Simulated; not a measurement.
# F6CrHg, LDA +U: a self-consistent calculation at fixed positions

Program: an electronic-structure code (development build), plane waves with its own PAW datasets. The cell matches entry 1525284 of the Crystallography Open Database, at 1.049 times its volume per atom.

## Input

Lengths are in Å, energies in eV and positions fractional. Keys for the starting density, mixing and convergence are left out.

```yaml
crystal:
  lattice:
    - [5.210565, 0.0, 0.0]
    - [-2.605283, 4.512484, 0.0]
    - [0.0, -3.008319, 4.83156]
  atoms:
    - { symbol: F, position: [0.2385, 0.857, 0.7855] }
    - { symbol: F, position: [0.9285, 0.167, 0.7855] }
    - { symbol: F, position: [0.6185, 0.547, 0.7855] }
    - { symbol: F, position: [0.7615, 0.143, 0.2145] }
    - { symbol: F, position: [0.0715, 0.833, 0.2145] }
    - { symbol: F, position: [0.3815, 0.453, 0.2145] }
    - { symbol: Cr, position: [0.0, 0.0, 0.0] }
    - { symbol: Hg, position: [0.5, 0.0, 0.5] }
kpoints:
  mp_grid: { grid: [4, 5, 4], shift: [0.0, 0.5, 0.5] }
magnetization:
  spin_polarized: false
scf:
  occupations: { method: methfessel_paxton, width: 0.111 }
  lower_state_search: "off"
hamiltonian:
  pseudopotentials: { kind: paw }
  xc: lda
  hubbard:
    projectors: all-electron-ortho-atomic
    sites: [{ species: Cr, l: d, u_eff: 4.8 }]
basis:
  ecutwfc: 420
```

## Result

- Free energy: -21600.9510 eV per cell, -2700.1189 eV per atom (its zero depends on the PAW datasets)
- Energy extrapolated to zero smearing: -21600.9510 eV per cell
- Valence electrons: 76
- k-points at the start of the run: 40
- Spin: not polarised

Electrons near each atom are the smooth valence density's integral over a sphere (radii in Å: F 0.96, Cr 1.40, Hg 1.40). The spheres may overlap, only waves up to 11 Å⁻¹ are summed, and the values aren't ionic charges.

| Atom | Electrons |
|---|---|
| F 1 | 6.63 |
| F 2 | 6.64 |
| F 3 | 6.63 |
| F 4 | 6.63 |
| F 5 | 6.64 |
| F 6 | 6.63 |
| Cr 7 | 14.07 |
| Hg 8 | 18.37 |

Eigenvalues of the Hubbard occupation matrices (for one spin):

- Cr 7 3d: 0.19 0.21 0.31 0.33 0.98

Long-wave Fourier components of the smooth valence density, as its integral over the cell times exp(-iG·r), in electrons:

| h k l | d, Å | Re | Im |
|---|---|---|---|
| 0 0 1 | 4.832 | 3.68 | 0.00 |
| 1 0 0 | 4.309 | -1.67 | 0.00 |
| 0 1 -1 | 4.309 | -1.70 | 0.00 |
| 1 -1 0 | 4.309 | -1.62 | 0.00 |
| 0 1 0 | 3.831 | 26.9 | 0.00 |
| 1 0 -1 | 3.831 | 26.8 | 0.00 |
| 1 -1 1 | 3.831 | 26.7 | 0.00 |
| 1 0 1 | 2.825 | 19.9 | 0.00 |
| 1 -1 -1 | 2.825 | 20.1 | 0.00 |
| 0 1 -2 | 2.825 | 19.8 | 0.00 |
| 1 1 -1 | 2.605 | 4.58 | 0.00 |
| 1 -2 1 | 2.605 | 4.66 | 0.00 |
| 2 -1 0 | 2.605 | 4.61 | 0.00 |
| 0 1 1 | 2.439 | -3.83 | 0.00 |

A later search on this cell and these settings reached a state 5.0 meV per atom lower, so the state above isn't the ground state.
